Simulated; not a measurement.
# C2NH5, r2SCAN: a self-consistent calculation at fixed positions

Program: an electronic-structure code (development build), plane waves with its own PAW datasets. The system is an isolated atom, molecule or cluster in a periodic box.

## Input

Lengths are in Å, energies in eV and positions fractional. Keys for the starting density, mixing and convergence are left out.

```yaml
crystal:
  lattice:
    - [13.766855, 0.0, 0.0]
    - [0.0, 14.41396, 0.0]
    - [0.0, 0.0, 14.689436]
  atoms:
    - { symbol: C, position: [0.50895087, 0.544496749, 0.548873054] }
    - { symbol: C, position: [0.458056311, 0.466259364, 0.498914406] }
    - { symbol: "N", position: [0.418343906, 0.485412734, 0.416463812] }
    - { symbol: H, position: [0.511302123, 0.600437357, 0.503328672] }
    - { symbol: H, position: [0.581656094, 0.516065249, 0.560776113] }
    - { symbol: H, position: [0.47181579, 0.556497344, 0.607930502] }
    - { symbol: H, position: [0.45880561, 0.399562643, 0.532549945] }
    - { symbol: H, position: [0.420906318, 0.549107932, 0.392069498] }
kpoints:
  mp_grid: { grid: [1, 1, 1], shift: [0.0, 0.0, 0.0] }
magnetization:
  spin_polarized: false
scf:
  occupations: { method: fixed }
  lower_state_search: "off"
hamiltonian:
  pseudopotentials: { kind: paw }
  xc: r2scan
basis:
  ecutwfc: 500
```

## Result

- Free energy: -967.4875 eV per cell, -120.9359 eV per atom (its zero depends on the PAW datasets)
- Valence electrons: 18
- k-points at the start of the run: 1
- Spin: not polarised

Electrons near each atom are the smooth valence density's integral over a sphere (radii in Å: C 1.06, N 1.02, H 0.66). The spheres may overlap, only waves up to 11 Å⁻¹ are summed, and the values aren't ionic charges.

| Atom | Electrons |
|---|---|
| C 1 | 4.78 |
| C 2 | 4.56 |
| N 3 | 5.27 |
| H 4 | 0.93 |
| H 5 | 0.87 |
| H 6 | 0.96 |
| H 7 | 0.89 |
| H 8 | 1.02 |

Long-wave Fourier components of the smooth valence density, as its integral over the cell times exp(-iG·r), in electrons:

| h k l | d, Å | Re | Im |
|---|---|---|---|
| 0 0 1 | 14.689 | -16.2 | -0.87 |
| 0 1 0 | 14.414 | -16.9 | 0.45 |
| 1 0 0 | 13.767 | -16.5 | -3.63 |
| 0 1 1 | 10.288 | 14.6 | 0.58 |
| 0 1 -1 | 10.288 | 15.8 | -1.30 |
| 1 0 1 | 10.045 | 13.3 | 3.63 |
| 1 0 -1 | 10.045 | 16.5 | 2.63 |
| 1 1 0 | 9.956 | 14.8 | 2.96 |
| 1 -1 0 | 9.956 | 16.0 | 3.99 |
| 1 1 1 | 8.241 | -11.2 | -3.10 |
| 1 1 -1 | 8.241 | -15.6 | -2.04 |
| 1 -1 1 | 8.241 | -13.5 | -4.02 |
| 1 -1 -1 | 8.241 | -15.5 | -2.79 |
| 0 0 2 | 7.345 | 11.7 | 1.13 |

This state isn't known to be the ground state.
